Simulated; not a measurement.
# Sb2Na2Ti2O, r2SCAN: a self-consistent calculation at fixed positions

Program: an electronic-structure code (development build), plane waves with its own PAW datasets. The cell matches entry 1521710 of the Crystallography Open Database, at 1.032 times its volume per atom.

## Input

Lengths are in Å, energies in eV and positions fractional. Keys for the starting density, mixing and convergence are left out.

```yaml
crystal:
  lattice:
    - [-2.09823644, 2.09823644, 8.36643133]
    - [2.09823644, -2.09823644, 8.36643133]
    - [2.09823644, 2.09823644, -8.36643133]
  atoms:
    - { symbol: Sb, position: [0.12149, 0.12149, 0.0], spin: 0.0 }
    - { symbol: Sb, position: [0.87851, 0.87851, 0.0], spin: 0.0 }
    - { symbol: Na, position: [0.3188, 0.3188, 0.0], spin: 0.0 }
    - { symbol: Na, position: [0.6812, 0.6812, 0.0], spin: 0.0 }
    - { symbol: Ti, position: [0.5, 0.0, 0.5], spin: 1.0 }
    - { symbol: Ti, position: [0.0, 0.5, 0.5], spin: 1.0 }
    - { symbol: O, position: [0.5, 0.5, 0.0], spin: 0.0 }
kpoints:
  mp_grid: { grid: [5, 5, 6], shift: [0.0, 0.0, 0.5] }
magnetization:
  spin_polarized: true
scf:
  occupations: { method: fermi_dirac }
hamiltonian:
  pseudopotentials: { kind: paw }
  xc: r2scan
basis:
  ecutwfc: 500
```

## Result

- Free energy: -21558.9796 eV per cell, -3079.8542 eV per atom (its zero depends on the PAW datasets)
- Energy extrapolated to zero smearing: -21558.9446 eV per cell
- Valence electrons: 78
- k-points at the start of the run: 45
- Spin: collinear
- Total spin moment of the cell: about 1.6 μB

Electrons near each atom are the smooth valence density's integral over a sphere (radii in Å: Sb 1.40, Na 1.40, Ti 1.40, O 0.95). The spheres may overlap, only waves up to 11 Å⁻¹ are summed, and the values aren't ionic charges. The spin moments are the program's own, from other spheres that don't overlap.

| Atom | Electrons | Spin moment, μB |
|---|---|---|
| Sb 1 | 13.28 | -0.04 |
| Sb 2 | 13.28 | -0.04 |
| Na 3 | 8.27 | 0.00 |
| Na 4 | 8.27 | 0.00 |
| Ti 5 | 10.93 | 0.54 |
| Ti 6 | 10.93 | 0.54 |
| O 7 | 5.73 | -0.02 |

Long-wave Fourier components of the smooth valence density, as its integral over the cell times exp(-iG·r), in electrons:

| h k l | d, Å | Re | Im |
|---|---|---|---|
| 1 1 -1 | 8.366 | 18.2 | 0.00 |
| 2 2 -2 | 4.183 | -1.71 | 0.00 |
| 0 1 0 | 4.070 | 4.73 | 0.00 |
| 0 1 -1 | 4.070 | 4.74 | 0.00 |
| 1 0 0 | 4.070 | 4.73 | 0.00 |
| 1 0 -1 | 4.070 | 4.74 | 0.00 |
| 1 2 -2 | 3.353 | -4.20 | 0.00 |
| 1 2 -1 | 3.353 | -4.20 | 0.00 |
| 2 1 -2 | 3.353 | -4.20 | 0.00 |
| 2 1 -1 | 3.353 | -4.20 | 0.00 |
| 0 0 1 | 2.967 | 21.0 | 0.00 |
| 1 -1 0 | 2.967 | 21.0 | 0.00 |
| 0 2 -1 | 2.797 | -17.1 | 0.00 |
| 1 1 0 | 2.797 | -17.1 | 0.00 |

This state isn't known to be the ground state.
